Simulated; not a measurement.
# Ir3Y3Br3, PBE: a self-consistent calculation at fixed positions

Program: an electronic-structure code (development build), plane waves with its own PAW datasets. The cell is a known structure type with other elements put in, at an estimated volume. It was generated, and needn't be a real material.

## Input

Lengths are in Å, energies in eV and positions fractional. Keys for the starting density, mixing and convergence are left out.

```yaml
crystal:
  lattice:
    - [7.862858, 0.0, 0.0]
    - [-3.931429, 6.809439, 0.0]
    - [0.0, 0.0, 3.932503]
  atoms:
    - { symbol: Ir, position: [0.0, 0.0, 0.5] }
    - { symbol: "Y", position: [0.602, 0.0, 0.5] }
    - { symbol: "Y", position: [0.398, 0.398, 0.5] }
    - { symbol: "Y", position: [0.0, 0.602, 0.5] }
    - { symbol: Br, position: [0.265, 0.0, 0.0] }
    - { symbol: Br, position: [0.735, 0.735, 0.0] }
    - { symbol: Br, position: [0.0, 0.265, 0.0] }
    - { symbol: Ir, position: [0.3333, 0.6667, 0.0] }
    - { symbol: Ir, position: [0.6667, 0.3333, 0.0] }
kpoints:
  mp_grid: { grid: [3, 3, 5], shift: [0.0, 0.0, 0.5] }
magnetization:
  spin_polarized: false
scf:
  occupations: { method: gaussian, width: 0.0196 }
  lower_state_search: "off"
hamiltonian:
  pseudopotentials: { kind: paw }
  xc: pbe
basis:
  ecutwfc: 420
```

## Result

- Free energy: -55703.5739 eV per cell, -6189.2860 eV per atom (its zero depends on the PAW datasets)
- Energy extrapolated to zero smearing: -55703.5728 eV per cell
- Valence electrons: 105
- k-points at the start of the run: 12
- Spin: not polarised

Electrons near each atom are the smooth valence density's integral over a sphere (radii in Å: Ir 1.40, Y 1.40, Br 1.40). The spheres may overlap, only waves up to 11 Å⁻¹ are summed, and the values aren't ionic charges.

| Atom | Electrons |
|---|---|
| Ir 1 | 15.76 |
| Y 2 | 8.76 |
| Y 3 | 8.76 |
| Y 4 | 8.76 |
| Br 5 | 6.05 |
| Br 6 | 6.05 |
| Br 7 | 6.05 |
| Ir 8 | 15.81 |
| Ir 9 | 15.81 |

Long-wave Fourier components of the smooth valence density, as its integral over the cell times exp(-iG·r), in electrons:

| h k l | d, Å | Re | Im |
|---|---|---|---|
| 0 1 0 | 6.809 | -0.88 | 0.00 |
| 1 0 0 | 6.809 | -0.88 | 0.00 |
| 1 -1 0 | 6.809 | -0.90 | 0.00 |
| 0 0 1 | 3.933 | 4.42 | 0.00 |
| 1 1 0 | 3.931 | 23.6 | 5.74 |
| 1 -2 0 | 3.931 | 23.6 | 5.74 |
| 2 -1 0 | 3.931 | 23.6 | -5.74 |
| 0 1 1 | 3.405 | -16.0 | 0.00 |
| 0 1 -1 | 3.405 | -16.0 | 0.00 |
| 1 0 1 | 3.405 | -16.0 | 0.00 |
| 1 0 -1 | 3.405 | -16.0 | 0.00 |
| 1 -1 1 | 3.405 | -16.0 | 0.00 |
| 1 -1 -1 | 3.405 | -16.0 | 0.00 |
| 0 2 0 | 3.405 | 5.99 | 0.00 |

This state isn't known to be the ground state.
